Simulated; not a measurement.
# Er4Cr2Zn4, a composed functional: a self-consistent calculation at fixed positions

Program: an electronic-structure code (development build), plane waves with its own PAW datasets. The cell is a known structure type with other elements put in, at an estimated volume. It was generated, and needn't be a real material.

## Input

Lengths are in Å, energies in eV and positions fractional. Keys for the starting density, mixing and convergence are left out.

```yaml
crystal:
  lattice:
    - [0.0, 4.08152403, 0.0]
    - [5.10190479, -2.04076152, 0.0]
    - [-0.40035418, 2.04076152, -8.60537884]
  atoms:
    - { symbol: Er, position: [0.00122, 0.6746, 0.67216] }
    - { symbol: Er, position: [0.99878, 0.3254, 0.32784] }
    - { symbol: Cr, position: [0.2732, 0.9175, 0.3711] }
    - { symbol: Cr, position: [0.7268, 0.0825, 0.6289] }
    - { symbol: Zn, position: [0.4911, 0.8594, 0.8772] }
    - { symbol: Zn, position: [0.5089, 0.1406, 0.1228] }
    - { symbol: Zn, position: [0.3535, 0.272, 0.565] }
    - { symbol: Zn, position: [0.6465, 0.728, 0.435] }
    - { symbol: Er, position: [0.18766, 0.26765, 0.89233] }
    - { symbol: Er, position: [0.81234, 0.73235, 0.10767] }
kpoints:
  mp_grid: { grid: [5, 4, 2], shift: [0.0, 0.0, 0.0] }
magnetization:
  spin_polarized: false
scf:
  occupations: { method: fermi_dirac }
  lower_state_search: "off"
hamiltonian:
  pseudopotentials: { kind: paw }
  xc: { exchange: b88, correlation: lda }
basis:
  ecutwfc: 420
```

## Result

- Free energy: -69051.8020 eV per cell, -6905.1802 eV per atom (its zero depends on the PAW datasets)
- Energy extrapolated to zero smearing: -69050.7692 eV per cell
- Valence electrons: 164
- k-points at the start of the run: 22
- Spin: not polarised

Electrons near each atom are the smooth valence density's integral over a sphere (radii in Å: Er 1.40, Cr 1.40, Zn 1.40). The spheres may overlap, only waves up to 11 Å⁻¹ are summed, and the values aren't ionic charges.

| Atom | Electrons |
|---|---|
| Er 1 | 20.21 |
| Er 2 | 20.21 |
| Cr 3 | 13.63 |
| Cr 4 | 13.63 |
| Zn 5 | 11.64 |
| Zn 6 | 11.64 |
| Zn 7 | 11.88 |
| Zn 8 | 11.88 |
| Er 9 | 20.15 |
| Er 10 | 20.15 |

Long-wave Fourier components of the smooth valence density, as its integral over the cell times exp(-iG·r), in electrons:

| h k l | d, Å | Re | Im |
|---|---|---|---|
| 0 0 1 | 8.605 | -10.1 | 0.00 |
| 0 1 0 | 5.096 | 10.3 | 0.00 |
| 0 1 -1 | 4.477 | 2.91 | 0.00 |
| 0 0 2 | 4.303 | 0.98 | 0.00 |
| 0 1 1 | 4.298 | 2.02 | 0.00 |
| 1 -1 1 | 3.714 | 12.2 | 0.00 |
| 1 0 0 | 3.714 | 12.2 | 0.00 |
| 1 -1 0 | 3.687 | 4.03 | 0.00 |
| 1 0 1 | 3.687 | 4.03 | 0.00 |
| 0 1 -2 | 3.366 | -11.5 | 0.00 |
| 0 1 2 | 3.215 | 20.7 | 0.00 |
| 1 -1 2 | 3.187 | -16.0 | 0.00 |
| 1 0 -1 | 3.187 | -16.0 | 0.00 |
| 1 -1 -1 | 3.137 | 15.2 | 0.00 |

This state isn't known to be the ground state.
